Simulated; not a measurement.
# Rh4Nd2, PBE: a self-consistent calculation at fixed positions

Program: an electronic-structure code (development build), plane waves with its own PAW datasets. The cell is a known structure type with other elements put in, then strained and with its atoms displaced. It was generated, and needn't be a real material.

## Input

Lengths are in Å, energies in eV and positions fractional. Keys for the starting density, mixing and convergence are left out.

```yaml
crystal:
  lattice:
    - [-0.020093, 3.923222, 3.842518]
    - [3.921857, -0.022279, 3.844705]
    - [3.980527, 3.984079, -0.080949]
  atoms:
    - { symbol: Rh, position: [0.623543, 0.629214, 0.626058] }
    - { symbol: Rh, position: [0.125343, 0.630487, 0.612412] }
    - { symbol: Rh, position: [0.64865, 0.632344, 0.104806] }
    - { symbol: Rh, position: [0.619112, 0.131994, 0.632326] }
    - { symbol: Nd, position: [0.994893, 0.999065, 0.007928] }
    - { symbol: Nd, position: [0.240724, 0.240029, 0.259379] }
kpoints:
  mp_grid: { grid: [4, 4, 4], shift: [0.0, 0.0, 0.5] }
magnetization:
  spin_polarized: false
scf:
  occupations: { method: fermi_dirac }
  lower_state_search: "off"
hamiltonian:
  pseudopotentials: { kind: paw }
  xc: pbe
basis:
  ecutwfc: 420
```

## Result

- Free energy: -40274.0201 eV per cell, -6712.3367 eV per atom (its zero depends on the PAW datasets)
- Energy extrapolated to zero smearing: -40273.4413 eV per cell
- Valence electrons: 96
- k-points at the start of the run: 32
- Spin: not polarised

Electrons near each atom are the smooth valence density's integral over a sphere (radii in Å: Rh 1.40, Nd 1.40). The spheres may overlap, only waves up to 11 Å⁻¹ are summed, and the values aren't ionic charges.

| Atom | Electrons |
|---|---|
| Rh 1 | 16.14 |
| Rh 2 | 16.14 |
| Rh 3 | 16.13 |
| Rh 4 | 16.14 |
| Nd 5 | 11.53 |
| Nd 6 | 11.53 |

Long-wave Fourier components of the smooth valence density, as the integral over the cell of the density times exp(-iG·r), in electrons:

| h k l | d, Å | Re | Im |
|---|---|---|---|
| 0 0 1 | 4.622 | -9.50 | 10.4 |
| 0 1 0 | 4.532 | -8.57 | 10.5 |
| 1 0 0 | 4.528 | -8.16 | 11.0 |
| 1 1 1 | 4.496 | -10.9 | -9.36 |
| 1 0 1 | 3.964 | -0.80 | -0.20 |
| 0 1 1 | 3.961 | 0.27 | -0.50 |
| 1 1 0 | 3.883 | -2.08 | -0.48 |
| 1 1 2 | 2.815 | 11.7 | -0.40 |
| 0 1 -1 | 2.804 | 11.8 | 1.43 |
| 1 0 -1 | 2.801 | 12.1 | 5.76 |
| 1 -1 0 | 2.789 | 11.7 | -1.68 |
| 1 2 1 | 2.745 | 11.4 | 1.10 |
| 2 1 1 | 2.745 | 11.2 | -1.72 |
| 1 0 2 | 2.410 | 17.8 | 15.9 |

This state isn't known to be the ground state. Spin polarisation was switched off, and a magnetic state may lie much lower.
